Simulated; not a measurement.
# O3PrCo, PBE: a self-consistent calculation at fixed positions

Program: an electronic-structure code (development build), plane waves with its own PAW datasets. The cell is a known structure type with other elements put in, at an estimated volume. It was generated, and needn't be a real material.

## Input

Lengths are in Å, energies in eV and positions fractional. Keys for the starting density, mixing and convergence are left out.

```yaml
crystal:
  lattice:
    - [3.84252587, 0.0, 0.0]
    - [0.0, 3.84252587, 0.0]
    - [0.0, 0.0, 3.84252587]
  atoms:
    - { symbol: O, position: [0.5, 0.5, 0.0] }
    - { symbol: O, position: [0.0, 0.5, 0.5] }
    - { symbol: O, position: [0.5, 0.0, 0.5] }
    - { symbol: Pr, position: [0.0, 0.0, 0.0], spin: 2.0 }
    - { symbol: Co, position: [0.5, 0.5, 0.5], spin: -3.0 }
kpoints:
  mp_grid: { grid: [5, 5, 5], shift: [0.5, 0.5, 0.5] }
magnetization:
  spin_polarized: true
scf:
  occupations: { method: fermi_dirac }
hamiltonian:
  pseudopotentials: { kind: paw }
  xc: pbe
basis:
  ecutwfc: 420
```

## Result

- Free energy: -13766.2117 eV per cell, -2753.2423 eV per atom (its zero depends on the PAW datasets)
- Energy extrapolated to zero smearing: -13766.0752 eV per cell
- Valence electrons: 48
- k-points at the start of the run: 63 (the crystal's symmetry wasn't imposed)
- Spin: collinear
- Total spin moment of the cell: about 0.3 μB

Electrons near each atom are the smooth valence density's integral over a sphere (radii in Å: O 0.95, Pr 1.40, Co 1.39). The spheres may overlap, only waves up to 11 Å⁻¹ are summed, and the values aren't ionic charges. The spin moments are the program's own, from other spheres that don't overlap.

| Atom | Electrons | Spin moment, μB |
|---|---|---|
| O 1 | 5.68 | -0.07 |
| O 2 | 5.68 | -0.07 |
| O 3 | 5.68 | -0.07 |
| Pr 4 | 10.20 | 1.94 |
| Co 5 | 17.79 | -1.44 |

Long-wave Fourier components of the smooth valence density, as the integral over the cell of the density times exp(-iG·r), in electrons:

| h k l | d, Å | Re | Im |
|---|---|---|---|
| 0 0 1 | 3.842 | -11.4 | 0.00 |
| 0 1 0 | 3.842 | -11.4 | 0.00 |
| 1 0 0 | 3.842 | -11.4 | 0.00 |
| 0 1 1 | 2.717 | 12.4 | 0.00 |
| 0 1 -1 | 2.717 | 12.4 | 0.00 |
| 1 0 1 | 2.717 | 12.4 | 0.00 |
| 1 0 -1 | 2.717 | 12.4 | 0.00 |
| 1 1 0 | 2.717 | 12.4 | 0.00 |
| 1 -1 0 | 2.717 | 12.4 | 0.00 |
| 1 1 1 | 2.219 | 3.20 | 0.00 |
| 1 1 -1 | 2.219 | 3.20 | 0.00 |
| 1 -1 1 | 2.219 | 3.20 | 0.00 |
| 1 -1 -1 | 2.219 | 3.20 | 0.00 |
| 0 0 2 | 1.921 | 19.8 | 0.00 |

This state isn't known to be the ground state. An open f shell has many self-consistent states, and a run often ends in a higher one.
